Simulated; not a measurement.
# W2Ge6, r2SCAN: a self-consistent calculation at fixed positions

Program: an electronic-structure code (development build), plane waves with its own PAW datasets. The cell is a known structure type with other elements put in, at an estimated volume. It was generated, and needn't be a real material.

## Input

Lengths are in Å, energies in eV and positions fractional. Keys for the starting density, mixing and convergence are left out.

```yaml
crystal:
  lattice:
    - [5.896843, 0.0, 0.0]
    - [-2.948422, 5.10682, 0.0]
    - [0.0, 0.0, 4.704065]
  atoms:
    - { symbol: W, position: [0.3333, 0.6667, 0.25] }
    - { symbol: W, position: [0.6666, 0.3333, 0.75] }
    - { symbol: Ge, position: [0.833, 0.666, 0.25] }
    - { symbol: Ge, position: [0.167, 0.833, 0.75] }
    - { symbol: Ge, position: [0.334, 0.167, 0.25] }
    - { symbol: Ge, position: [0.167, 0.334, 0.75] }
    - { symbol: Ge, position: [0.833, 0.167, 0.25] }
    - { symbol: Ge, position: [0.666, 0.833, 0.75] }
kpoints:
  mp_grid: { grid: [4, 4, 4], shift: [0.0, 0.0, 0.0] }
magnetization:
  spin_polarized: false
scf:
  occupations: { method: gaussian, width: 0.0111 }
  lower_state_search: "off"
hamiltonian:
  pseudopotentials: { kind: paw }
  xc: r2scan
basis:
  ecutwfc: 500
```

## Result

- Free energy: -46604.6133 eV per cell, -5825.5767 eV per atom (its zero depends on the PAW datasets)
- Energy extrapolated to zero smearing: -46604.6120 eV per cell
- Valence electrons: 112
- k-points at the start of the run: 21
- Spin: not polarised

Electrons near each atom are the smooth valence density's integral over a sphere (radii in Å: W 1.40, Ge 1.40). The spheres may overlap, only waves up to 11 Å⁻¹ are summed, and the values aren't ionic charges.

| Atom | Electrons |
|---|---|
| W 1 | 12.12 |
| W 2 | 12.12 |
| Ge 3 | 12.85 |
| Ge 4 | 12.85 |
| Ge 5 | 12.85 |
| Ge 6 | 12.85 |
| Ge 7 | 12.85 |
| Ge 8 | 12.85 |

Long-wave Fourier components of the smooth valence density, as its integral over the cell times exp(-iG·r), in electrons:

| h k l | d, Å | Re | Im |
|---|---|---|---|
| 0 1 0 | 5.107 | 0.83 | 0.00 |
| 1 0 0 | 5.107 | 0.83 | 0.00 |
| 1 -1 0 | 5.107 | 0.83 | 0.00 |
| 0 1 1 | 3.460 | -3.47 | 0.00 |
| 0 1 -1 | 3.460 | 3.47 | 0.00 |
| 1 0 1 | 3.460 | 3.48 | 0.00 |
| 1 0 -1 | 3.460 | -3.48 | 0.00 |
| 1 -1 1 | 3.460 | -3.48 | 0.00 |
| 1 -1 -1 | 3.460 | 3.48 | 0.00 |
| 1 1 0 | 2.948 | -4.77 | 0.00 |
| 1 -2 0 | 2.948 | -4.77 | 0.00 |
| 2 -1 0 | 2.948 | -4.77 | 0.01 |
| 0 2 0 | 2.553 | -32.2 | 0.00 |
| 2 0 0 | 2.553 | -32.2 | 0.00 |

This state isn't known to be the ground state.
